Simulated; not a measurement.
# GeRbI3Br, r2SCAN: a self-consistent calculation at fixed positions

Program: an electronic-structure code (development build), plane waves with its own PAW datasets. The cell is a crystal's, with a point defect. It was generated, and needn't be a real material.

## Input

Lengths are in Å, energies in eV and positions fractional. Keys for the starting density, mixing and convergence are left out.

```yaml
crystal:
  lattice:
    - [6.247705, 0.057268, 0.207633]
    - [0.057268, 6.184428, 0.146651]
    - [0.207633, 0.146651, 6.057917]
  atoms:
    - { symbol: Ge, position: [0.003661, 0.999165, 0.99706] }
    - { symbol: Rb, position: [0.496638, 0.494446, 0.50465] }
    - { symbol: I, position: [0.495123, 0.999887, 0.994045] }
    - { symbol: I, position: [0.994979, 0.497253, 0.003469] }
    - { symbol: I, position: [0.006584, 0.003838, 0.490188] }
    - { symbol: Br, position: [0.36135, 0.008892, 0.514406] }
kpoints:
  mp_grid: { grid: [3, 3, 3], shift: [0.5, 0.0, 0.0] }
magnetization:
  spin_polarized: false
scf:
  occupations: { method: fermi_dirac, width: 0.0305 }
  lower_state_search: "off"
hamiltonian:
  pseudopotentials: { kind: paw }
  xc: r2scan
total_charge: 2
basis:
  ecutwfc: 500
```

## Result

- Free energy: -32968.0997 eV per cell, -5494.6833 eV per atom (its zero depends on the PAW datasets)
- Energy extrapolated to zero smearing: -32968.0909 eV per cell
- Valence electrons: 79
- k-points at the start of the run: 14
- Spin: not polarised

Electrons near each atom are the smooth valence density's integral over a sphere (radii in Å: Ge 1.40, Rb 1.40, I 1.40, Br 1.40). The spheres may overlap, only waves up to 11 Å⁻¹ are summed, and the values aren't ionic charges.

| Atom | Electrons |
|---|---|
| Ge 1 | 12.24 |
| Rb 2 | 7.42 |
| I 3 | 14.89 |
| I 4 | 14.90 |
| I 5 | 15.10 |
| Br 6 | 6.20 |

Long-wave Fourier components of the smooth valence density, as its integral over the cell times exp(-iG·r), in electrons:

| h k l | d, Å | Re | Im |
|---|---|---|---|
| 1 0 0 | 6.236 | 16.3 | -5.34 |
| 0 1 0 | 6.178 | 25.0 | -1.09 |
| 0 0 1 | 6.043 | 14.7 | 0.27 |
| 1 0 1 | 4.492 | 7.60 | 2.15 |
| 0 1 1 | 4.425 | -0.09 | 1.03 |
| 1 1 0 | 4.425 | 1.00 | -5.11 |
| 1 -1 0 | 4.354 | 1.42 | -4.82 |
| 0 1 -1 | 4.222 | 0.02 | 0.18 |
| 1 0 -1 | 4.202 | 6.72 | 5.47 |
| 1 1 1 | 3.716 | -27.2 | 1.36 |
| 1 -1 1 | 3.556 | -26.6 | 1.66 |
| 1 -1 -1 | 3.510 | -26.8 | 3.06 |
| 1 1 -1 | 3.439 | -25.9 | 2.66 |
| 2 0 0 | 3.118 | 44.9 | 3.32 |

This state isn't known to be the ground state.
